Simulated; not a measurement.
# SrO2, B3LYP5: a self-consistent calculation at fixed positions

Program: an electronic-structure code (development build), plane waves with its own PAW datasets. The cell is a known structure type with other elements put in, at an estimated volume. It was generated, and needn't be a real material.

## Input

Lengths are in Å, energies in eV and positions fractional. Keys for the starting density, mixing and convergence are left out.

```yaml
crystal:
  lattice:
    - [0.0, 2.727637, 2.727637]
    - [2.727637, 0.0, 2.727637]
    - [2.727637, 2.727637, 0.0]
  atoms:
    - { symbol: Sr, position: [0.0, 0.0, 0.0] }
    - { symbol: O, position: [0.25, 0.25, 0.25] }
    - { symbol: O, position: [0.75, 0.75, 0.75] }
kpoints:
  mp_grid: { grid: [3, 3, 3], shift: [0, 0, 0] }
magnetization:
  spin_polarized: false
scf:
  occupations: { method: gaussian, width: 0.0265 }
hamiltonian:
  pseudopotentials: { kind: paw }
  xc: b3lyp5
basis:
  ecutwfc: 420
```

## Result

The hybrid ran on the mesh above. Its free energy and density were then corrected to a 6×6×6 mesh, by adding the change that a BLYP run showed between the two meshes.

- Free energy: -4685.7560 eV per cell, -1561.9187 eV per atom (its zero depends on the PAW datasets)
- Valence electrons: 22
- k-points at the start of the run: 4
- Spin: not polarised

Electrons near each atom are the smooth valence density's integral over a sphere (radii in Å: Sr 1.40, O 0.95). The spheres may overlap, only waves up to 11 Å⁻¹ are summed, and the values aren't ionic charges.

| Atom | Electrons |
|---|---|
| Sr 1 | 8.40 |
| O 2 | 5.48 |
| O 3 | 5.48 |

Long-wave Fourier components of the smooth valence density, as the integral over the cell of the density times exp(-iG·r), in electrons:

| h k l | d, Å | Re | Im |
|---|---|---|---|
| 0 1 0 | 3.150 | 5.02 | 0.00 |
| 1 0 0 | 3.150 | 5.02 | 0.00 |
| 0 0 1 | 3.150 | 5.02 | 0.00 |
| 1 1 1 | 3.150 | 5.02 | 0.00 |
| 0 1 1 | 2.728 | -4.14 | 0.00 |
| 1 0 1 | 2.728 | -4.14 | 0.00 |
| 1 1 0 | 2.728 | -4.14 | 0.00 |
| 0 1 -1 | 1.929 | 7.74 | 0.00 |
| 1 0 -1 | 1.929 | 7.74 | 0.00 |
| 1 1 2 | 1.929 | 7.74 | 0.00 |
| 1 2 1 | 1.929 | 7.74 | 0.00 |
| 1 -1 0 | 1.929 | 7.74 | 0.00 |
| 2 1 1 | 1.929 | 7.74 | 0.00 |
| 0 2 1 | 1.645 | 1.23 | 0.00 |

This state isn't known to be the ground state.
